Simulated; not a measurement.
# Sr4N2Br2O, PBE: a self-consistent calculation at fixed positions

Program: an electronic-structure code (development build), plane waves with its own PAW datasets. The cell is a crystal's, with a point defect. It was generated, and needn't be a real material.

## Input

Lengths are in Å, energies in eV and positions fractional. Keys for the starting density, mixing and convergence are left out.

```yaml
crystal:
  lattice:
    - [5.981256, 3.567263, 0.007248]
    - [-1.93836, 3.471322, 0.03474]
    - [1.968307, 1.248655, 7.485809]
  atoms:
    - { symbol: Sr, position: [0.252984, 0.515176, 0.707734] }
    - { symbol: Sr, position: [0.775884, 0.978612, 0.686253] }
    - { symbol: Sr, position: [0.20423, 0.010522, 0.319948] }
    - { symbol: Sr, position: [0.73156, 0.500121, 0.289209] }
    - { symbol: "N", position: [0.01132, 0.441256, 0.49434] }
    - { symbol: "N", position: [0.532022, 0.012467, 0.494421] }
    - { symbol: Br, position: [0.019242, 0.977624, 0.008059] }
    - { symbol: Br, position: [0.507729, 0.540876, 0.007348] }
    - { symbol: O, position: [0.312017, 0.21336, 0.957716] }
kpoints:
  mp_grid: { grid: [3, 5, 3], shift: [0.5, 0.5, 0.0] }
magnetization:
  spin_polarized: false
scf:
  occupations: { method: fermi_dirac }
  lower_state_search: "off"
hamiltonian:
  pseudopotentials: { kind: paw }
  xc: pbe
total_charge: -2
basis:
  ecutwfc: 420
```

## Result

- Free energy: -21067.1856 eV per cell, -2340.7984 eV per atom (its zero depends on the PAW datasets)
- Energy extrapolated to zero smearing: -21067.1294 eV per cell
- Valence electrons: 72
- k-points at the start of the run: 23
- Spin: not polarised

Electrons near each atom are the smooth valence density's integral over a sphere (radii in Å: Sr 1.40, N 1.02, Br 1.40, O 0.95). The spheres may overlap, only waves up to 11 Å⁻¹ are summed, and the values aren't ionic charges.

| Atom | Electrons |
|---|---|
| Sr 1 | 8.17 |
| Sr 2 | 8.16 |
| Sr 3 | 8.22 |
| Sr 4 | 8.16 |
| N 5 | 4.69 |
| N 6 | 4.61 |
| Br 7 | 6.29 |
| Br 8 | 6.34 |
| O 9 | 5.67 |

Long-wave Fourier components of the smooth valence density, as its integral over the cell times exp(-iG·r), in electrons:

| h k l | d, Å | Re | Im |
|---|---|---|---|
| 0 0 1 | 7.482 | -3.29 | 0.65 |
| 1 0 0 | 6.646 | 0.30 | -4.91 |
| 1 0 1 | 5.920 | -0.79 | -6.42 |
| 1 0 -1 | 4.365 | -5.49 | -4.70 |
| 0 1 0 | 3.974 | 1.63 | -4.17 |
| 1 0 2 | 3.776 | 2.53 | -4.89 |
| 0 0 2 | 3.741 | 2.93 | 2.46 |
| 0 1 1 | 3.535 | -0.90 | -1.22 |
| 0 1 -1 | 3.485 | -0.50 | -1.92 |
| 1 1 0 | 3.444 | -3.07 | -0.20 |
| 2 0 1 | 3.441 | -4.12 | 2.83 |
| 1 -1 0 | 3.378 | 6.91 | -0.70 |
| 1 1 1 | 3.352 | -11.3 | -2.41 |
| 2 0 0 | 3.323 | -9.04 | -2.01 |

This state isn't known to be the ground state.
